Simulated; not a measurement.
# Zr2Br2, r2SCAN with spin-orbit coupling: a self-consistent calculation at fixed positions

Program: an electronic-structure code (development build), plane waves with its own PAW datasets. The cell is strained, with displaced atoms. It was generated, and needn't be a real material.

## Input

Lengths are in Å, energies in eV and positions fractional. Keys for the starting density, mixing and convergence are left out.

```yaml
crystal:
  lattice:
    - [3.656018, 0.057325, 0.140741]
    - [-1.778364, 2.996472, -0.052543]
    - [-1.435532, 1.034701, 9.318871]
  atoms:
    - { symbol: Zr, position: [0.3122, 0.865745, 0.6385] }
    - { symbol: Zr, position: [0.807312, 0.153136, 0.371494] }
    - { symbol: Br, position: [0.383384, 0.527284, 0.191934] }
    - { symbol: Br, position: [0.635289, 0.423471, 0.826555] }
kpoints:
  mp_grid: { grid: [6, 6, 2], shift: [0.5, 0.5, 0.5] }
magnetization:
  noncollinear: true
  spin_orbit: true
scf:
  occupations: { method: fermi_dirac }
hamiltonian:
  pseudopotentials: { kind: paw_fr }
  xc: r2scan
basis:
  ecutwfc: 500
```

## Result

- Free energy: -13962.9811 eV per cell, -3490.7453 eV per atom (its zero depends on the PAW datasets)
- Energy extrapolated to zero smearing: -13962.9563 eV per cell
- Valence electrons: 38
- k-points at the start of the run: 36
- Spin: spinor wavefunctions, with every site's spin moment under 0.01 μB

Electrons near each atom are the smooth valence density's integral over a sphere (radii in Å: Zr 1.40, Br 1.40). The spheres may overlap, only waves up to 11 Å⁻¹ are summed, and the values aren't ionic charges.

| Atom | Electrons |
|---|---|
| Zr 1 | 9.92 |
| Zr 2 | 9.96 |
| Br 3 | 6.29 |
| Br 4 | 6.25 |

Long-wave Fourier components of the smooth valence density, as its integral over the cell times exp(-iG·r), in electrons:

| h k l | d, Å | Re | Im |
|---|---|---|---|
| 0 0 1 | 9.361 | -9.53 | 0.16 |
| 0 0 2 | 4.681 | -7.93 | 0.86 |
| 1 0 0 | 3.173 | -4.54 | 0.28 |
| 0 0 3 | 3.120 | 4.03 | 0.08 |
| 1 -1 0 | 3.048 | -6.47 | 2.41 |
| 1 0 -1 | 3.042 | -6.09 | 2.96 |
| 1 -1 -1 | 3.042 | -2.77 | 0.29 |
| 0 1 0 | 3.003 | 1.92 | -1.30 |
| 1 0 1 | 2.969 | 2.64 | -2.82 |
| 0 1 1 | 2.962 | -11.9 | 1.00 |
| 1 -1 1 | 2.773 | 14.5 | -4.84 |
| 0 1 -1 | 2.767 | -1.48 | -0.75 |
| 1 -1 -2 | 2.759 | 2.32 | -1.36 |
| 1 0 -2 | 2.676 | 14.0 | -2.82 |

This state isn't known to be the ground state.
